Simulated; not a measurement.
# Mg2F4, r2SCAN: a self-consistent calculation at fixed positions

Program: an electronic-structure code (development build), plane waves with its own PAW datasets. The cell is strained, with displaced atoms. It was generated, and needn't be a real material.

## Input

Lengths are in Å, energies in eV and positions fractional. Keys for the starting density, mixing and convergence are left out.

```yaml
crystal:
  lattice:
    - [4.702561, 0.024175, -0.009456]
    - [0.024175, 4.719834, 0.046748]
    - [-0.006242, 0.030862, 3.088002]
  atoms:
    - { symbol: Mg, position: [0.995133, 0.010556, 0.987919] }
    - { symbol: Mg, position: [0.484493, 0.514785, 0.48249] }
    - { symbol: F, position: [0.308819, 0.304704, 0.986062] }
    - { symbol: F, position: [0.197988, 0.805527, 0.524424] }
    - { symbol: F, position: [0.687004, 0.708095, 0.028352] }
    - { symbol: F, position: [0.800477, 0.2036, 0.461047] }
kpoints:
  mp_grid: { grid: [4, 4, 6], shift: [0.5, 0.0, 0.5] }
magnetization:
  spin_polarized: false
scf:
  occupations: { method: fermi_dirac }
  lower_state_search: "off"
hamiltonian:
  pseudopotentials: { kind: paw }
  xc: r2scan
basis:
  ecutwfc: 500
```

## Result

- Free energy: -7103.0558 eV per cell, -1183.8426 eV per atom (its zero depends on the PAW datasets)
- Energy extrapolated to zero smearing: -7103.0558 eV per cell
- Valence electrons: 48
- k-points at the start of the run: 48
- Spin: not polarised

Electrons near each atom are the smooth valence density's integral over a sphere (radii in Å: Mg 1.40, F 0.96). The spheres may overlap, only waves up to 11 Å⁻¹ are summed, and the values aren't ionic charges.

| Atom | Electrons |
|---|---|
| Mg 1 | 9.62 |
| Mg 2 | 9.79 |
| F 3 | 6.80 |
| F 4 | 6.81 |
| F 5 | 6.80 |
| F 6 | 6.79 |

Long-wave Fourier components of the smooth valence density, as its integral over the cell times exp(-iG·r), in electrons:

| h k l | d, Å | Re | Im |
|---|---|---|---|
| 0 1 0 | 4.719 | 0.22 | 0.26 |
| 1 0 0 | 4.702 | -0.71 | -0.58 |
| 1 1 0 | 3.348 | 17.3 | -0.27 |
| 1 -1 0 | 3.314 | 16.7 | 2.42 |
| 0 0 1 | 3.087 | 0.14 | -1.27 |
| 0 1 1 | 2.608 | 6.51 | 0.24 |
| 1 0 -1 | 2.586 | 3.17 | -0.47 |
| 1 0 1 | 2.576 | 9.34 | 2.10 |
| 0 1 -1 | 2.560 | 7.52 | -2.22 |
| 0 2 0 | 2.360 | -2.70 | -0.97 |
| 2 0 0 | 2.351 | -1.71 | 1.38 |
| 1 1 1 | 2.283 | -16.8 | -0.09 |
| 1 -1 -1 | 2.278 | 15.1 | 0.45 |
| 1 1 -1 | 2.257 | -15.1 | 0.46 |

This state isn't known to be the ground state.
